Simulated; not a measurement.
# O2Se2La2Cu2, PBE: a self-consistent calculation at fixed positions

Program: an electronic-structure code (development build), plane waves with its own PAW datasets. The cell is disordered. It was generated, and needn't be a real material.

## Input

Lengths are in Å, energies in eV and positions fractional. Keys for the starting density, mixing and convergence are left out.

```yaml
crystal:
  lattice:
    - [5.855311, -0.387672, 0.258071]
    - [-0.5917, 4.927198, -0.355929]
    - [0.323795, -0.993949, 5.584652]
  atoms:
    - { symbol: O, position: [0.584076, 0.888219, 0.486543] }
    - { symbol: O, position: [0.014833, 0.274743, 0.303224] }
    - { symbol: Se, position: [0.93832, 0.031797, 0.566181] }
    - { symbol: Se, position: [0.648492, 0.239879, 0.325309] }
    - { symbol: La, position: [0.301049, 0.021468, 0.946009] }
    - { symbol: La, position: [0.691173, 0.611115, 0.865851] }
    - { symbol: Cu, position: [0.307463, 0.489187, 0.520924] }
    - { symbol: Cu, position: [0.08711, 0.474243, 0.00326] }
kpoints:
  mp_grid: { grid: [3, 4, 4], shift: [0.0, 0.5, 0.5] }
magnetization:
  spin_polarized: false
scf:
  occupations: { method: fermi_dirac, width: 0.0354 }
  lower_state_search: "off"
hamiltonian:
  pseudopotentials: { kind: paw }
  xc: pbe
basis:
  ecutwfc: 420
```

## Result

- Free energy: -37820.3160 eV per cell, -4727.5395 eV per atom (its zero depends on the PAW datasets)
- Energy extrapolated to zero smearing: -37820.3022 eV per cell
- Valence electrons: 104
- k-points at the start of the run: 24
- Spin: not polarised

Electrons near each atom are the smooth valence density's integral over a sphere (radii in Å: O 0.95, Se 1.40, La 1.40, Cu 1.40). The spheres may overlap, only waves up to 11 Å⁻¹ are summed, and the values aren't ionic charges.

| Atom | Electrons |
|---|---|
| O 1 | 5.48 |
| O 2 | 5.57 |
| Se 3 | 14.99 |
| Se 4 | 15.09 |
| La 5 | 8.31 |
| La 6 | 8.24 |
| Cu 7 | 18.32 |
| Cu 8 | 18.51 |

Long-wave Fourier components of the smooth valence density, as its integral over the cell times exp(-iG·r), in electrons:

| h k l | d, Å | Re | Im |
|---|---|---|---|
| 1 0 0 | 5.757 | 8.77 | -6.70 |
| 0 0 1 | 5.488 | -13.9 | -2.12 |
| 0 1 0 | 4.751 | -14.8 | -18.2 |
| 1 0 1 | 4.114 | 18.3 | -2.72 |
| 0 1 -1 | 4.100 | 4.58 | 5.24 |
| 1 -1 0 | 4.003 | -3.57 | 26.5 |
| 1 0 -1 | 3.844 | 5.35 | -10.2 |
| 1 -1 1 | 3.695 | -21.0 | -2.05 |
| 1 1 0 | 3.398 | 1.16 | 15.9 |
| 0 1 1 | 3.235 | -26.9 | 7.03 |
| 1 1 -1 | 3.071 | -33.1 | -15.0 |
| 1 -1 -1 | 2.912 | -15.6 | -31.6 |
| 2 0 0 | 2.878 | 1.08 | -10.7 |
| 0 0 2 | 2.744 | 31.2 | 5.35 |

This state isn't known to be the ground state.
